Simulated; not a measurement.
# CeC2Ni, a composed functional: a self-consistent calculation at fixed positions

Program: an electronic-structure code (development build), plane waves with its own PAW datasets. The cell is a crystal's, with a point defect. It was generated, and needn't be a real material.

## Input

Lengths are in Å, energies in eV and positions fractional. Keys for the starting density, mixing and convergence are left out.

```yaml
crystal:
  lattice:
    - [-3.544223, -0.0542, 0.005257]
    - [-0.03871, -2.345602, 3.122018]
    - [0.029803, 2.340101, 3.117914]
  atoms:
    - { symbol: Ce, position: [0.974494, 0.001848, 0.966748] }
    - { symbol: C, position: [0.509464, 0.137693, 0.448898] }
    - { symbol: C, position: [0.507253, 0.442179, 0.161282] }
    - { symbol: Ni, position: [0.523175, 0.590265, 0.618723] }
kpoints:
  mp_grid: { grid: [5, 5, 5], shift: [0.0, 0.5, 0.0] }
magnetization:
  spin_polarized: false
scf:
  occupations: { method: cold, width: 0.02 }
  lower_state_search: standard
hamiltonian:
  pseudopotentials: { kind: paw }
  xc: { exchange: r2scan, correlation: pbe }
basis:
  ecutwfc: 500
```

## Result

- Free energy: -12937.9914 eV per cell, -3234.4979 eV per atom (its zero depends on the PAW datasets)
- Energy extrapolated to zero smearing: -12937.9914 eV per cell
- Valence electrons: 38
- k-points at the start of the run: 63
- Spin: not polarised

Electrons near each atom are the smooth valence density's integral over a sphere (radii in Å: Ce 1.40, C 1.06, Ni 1.38). The spheres may overlap, only waves up to 11 Å⁻¹ are summed, and the values aren't ionic charges.

| Atom | Electrons |
|---|---|
| Ce 1 | 9.40 |
| C 2 | 4.20 |
| C 3 | 4.18 |
| Ni 4 | 18.21 |

Long-wave Fourier components of the smooth valence density, as the integral over the cell of the density times exp(-iG·r), in electrons:

| h k l | d, Å | Re | Im |
|---|---|---|---|
| 0 1 0 | 3.749 | -7.16 | 4.80 |
| 0 0 1 | 3.743 | -6.06 | 8.16 |
| 1 0 0 | 3.543 | -14.1 | 3.39 |
| 0 1 1 | 3.120 | 4.14 | -9.76 |
| 1 1 0 | 2.609 | 13.6 | -5.56 |
| 1 0 -1 | 2.602 | 14.5 | 4.66 |
| 1 0 1 | 2.545 | 11.7 | -6.39 |
| 1 -1 0 | 2.543 | 14.9 | 3.54 |
| 1 1 1 | 2.345 | 3.79 | 10.6 |
| 0 1 -1 | 2.342 | 13.0 | 1.44 |
| 1 -1 -1 | 2.338 | 0.76 | -9.19 |
| 1 1 -1 | 1.981 | -8.26 | -0.42 |
| 1 -1 1 | 1.927 | -7.78 | 3.58 |
| 0 2 1 | 1.902 | 4.92 | 10.6 |

This state isn't known to be the ground state. Spin polarisation was switched off, and a magnetic state may lie much lower.
